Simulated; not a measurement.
# Rb2Al2F8, PBE: a self-consistent calculation at fixed positions

Program: an electronic-structure code (development build), plane waves with its own PAW datasets. The cell is a slab in vacuum. It was generated, and needn't be a real material.

## Input

Lengths are in Å, energies in eV and positions fractional. Keys for the starting density, mixing and convergence are left out.

```yaml
crystal:
  lattice:
    - [4.983058, 0.0, 0.0]
    - [0.109545, 6.204148, 0.0]
    - [0.0, 0.0, 15.743268]
  atoms:
    - { symbol: Rb, position: [0.557121, 0.529422, 0.293936] }
    - { symbol: Rb, position: [0.018143, 0.456912, 0.120797] }
    - { symbol: Al, position: [0.991142, 0.019435, 0.289941] }
    - { symbol: Al, position: [0.481666, 0.98907, 0.119602] }
    - { symbol: F, position: [0.196705, 0.021125, 0.053953] }
    - { symbol: F, position: [0.33012, 0.01128, 0.211338] }
    - { symbol: F, position: [0.813718, 0.017471, 0.18935] }
    - { symbol: F, position: [0.694392, 0.018132, 0.036076] }
    - { symbol: F, position: [0.97722, 0.275648, 0.287701] }
    - { symbol: F, position: [0.527805, 0.737512, 0.12914] }
    - { symbol: F, position: [0.949839, 0.735565, 0.274082] }
    - { symbol: F, position: [0.477355, 0.296935, 0.13561] }
kpoints:
  mp_grid: { grid: [4, 3, 1], shift: [0.0, 0.5, 0.0] }
magnetization:
  spin_polarized: false
scf:
  occupations: { method: fermi_dirac }
  lower_state_search: "off"
hamiltonian:
  pseudopotentials: { kind: paw }
  xc: pbe
basis:
  ecutwfc: 420
```

## Result

- Free energy: -14085.9819 eV per cell, -1173.8318 eV per atom (its zero depends on the PAW datasets)
- Energy extrapolated to zero smearing: -14085.9038 eV per cell
- Valence electrons: 80
- k-points at the start of the run: 7
- Spin: not polarised

Electrons near each atom are the smooth valence density's integral over a sphere (radii in Å: Rb 1.40, Al 1.40, F 0.96). The spheres may overlap, only waves up to 11 Å⁻¹ are summed, and the values aren't ionic charges.

| Atom | Electrons |
|---|---|
| Rb 1 | 7.50 |
| Rb 2 | 7.47 |
| Al 3 | 4.08 |
| Al 4 | 6.32 |
| F 5 | 6.68 |
| F 6 | 6.82 |
| F 7 | 6.79 |
| F 8 | 6.69 |
| F 9 | 6.80 |
| F 10 | 6.84 |
| F 11 | 6.74 |
| F 12 | 6.74 |

Long-wave Fourier components of the smooth valence density, as its integral over the cell times exp(-iG·r), in electrons:

| h k l | d, Å | Re | Im |
|---|---|---|---|
| 0 0 1 | 15.743 | 30.0 | -59.8 |
| 0 0 2 | 7.872 | -21.3 | -28.7 |
| 0 1 0 | 6.204 | 12.1 | -3.24 |
| 0 1 1 | 5.772 | 11.8 | -6.82 |
| 0 1 -1 | 5.772 | 15.0 | 1.55 |
| 0 0 3 | 5.248 | -4.60 | 0.29 |
| 1 0 0 | 4.982 | -0.71 | 4.90 |
| 0 1 2 | 4.873 | 3.83 | -11.8 |
| 0 1 -2 | 4.873 | 8.75 | 9.14 |
| 1 0 1 | 4.750 | -2.25 | -1.84 |
| 1 0 -1 | 4.750 | -10.2 | 0.69 |
| 1 0 2 | 4.210 | -7.90 | 6.30 |
| 1 0 -2 | 4.210 | -3.13 | -12.4 |
| 0 1 3 | 4.007 | -3.67 | -0.85 |

This state isn't known to be the ground state.
